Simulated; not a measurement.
# YSi2Pt2, r2SCAN: a self-consistent calculation at fixed positions

Program: an electronic-structure code (development build), plane waves with its own PAW datasets. The cell is strained, with displaced atoms. It was generated, and needn't be a real material.

## Input

Lengths are in Å, energies in eV and positions fractional. Keys for the starting density, mixing and convergence are left out.

```yaml
crystal:
  lattice:
    - [0.037674, 4.11166, 0.221508]
    - [4.340382, 0.037674, -0.156214]
    - [2.373257, 1.813436, -4.794659]
  atoms:
    - { symbol: "Y", position: [0.005211, 0.996296, 0.992426] }
    - { symbol: Si, position: [0.376273, 0.36293, 0.253675] }
    - { symbol: Si, position: [0.623605, 0.622512, 0.757905] }
    - { symbol: Pt, position: [0.740483, 0.251202, 0.497834] }
    - { symbol: Pt, position: [0.267805, 0.76242, 0.491638] }
kpoints:
  mp_grid: { grid: [5, 5, 4], shift: [0.5, 0.0, 0.0] }
magnetization:
  spin_polarized: false
scf:
  occupations: { method: fermi_dirac, width: 0.0215 }
  lower_state_search: "off"
hamiltonian:
  pseudopotentials: { kind: paw }
  xc: r2scan
basis:
  ecutwfc: 500
```

## Result

- Free energy: -30216.1786 eV per cell, -6043.2357 eV per atom (its zero depends on the PAW datasets)
- Energy extrapolated to zero smearing: -30216.1762 eV per cell
- Valence electrons: 55
- k-points at the start of the run: 51
- Spin: not polarised

Electrons near each atom are the smooth valence density's integral over a sphere (radii in Å: Y 1.40, Si 1.40, Pt 1.40). The spheres may overlap, only waves up to 11 Å⁻¹ are summed, and the values aren't ionic charges.

| Atom | Electrons |
|---|---|
| Y 1 | 8.81 |
| Si 2 | 4.07 |
| Si 3 | 3.88 |
| Pt 4 | 17.36 |
| Pt 5 | 17.36 |

Long-wave Fourier components of the smooth valence density, as the integral over the cell of the density times exp(-iG·r), in electrons:

| h k l | d, Å | Re | Im |
|---|---|---|---|
| 0 0 1 | 4.796 | -21.3 | -0.61 |
| 0 1 1 | 4.064 | 3.53 | 0.47 |
| 1 0 0 | 3.922 | 1.74 | -0.16 |
| 0 1 0 | 3.840 | 5.04 | 0.00 |
| 1 0 1 | 3.625 | 5.64 | 0.20 |
| 1 1 1 | 3.011 | -14.4 | 1.01 |
| 1 -1 0 | 2.940 | -14.4 | -0.76 |
| 0 1 2 | 2.671 | 5.37 | 0.51 |
| 1 -1 -1 | 2.665 | 23.8 | -0.76 |
| 1 0 -1 | 2.664 | 7.48 | -0.45 |
| 1 1 0 | 2.582 | 22.7 | -1.31 |
| 1 1 2 | 2.519 | 22.1 | 0.29 |
| 0 1 -1 | 2.484 | 3.76 | 0.04 |
| 0 0 2 | 2.398 | 19.8 | 1.56 |

This state isn't known to be the ground state.
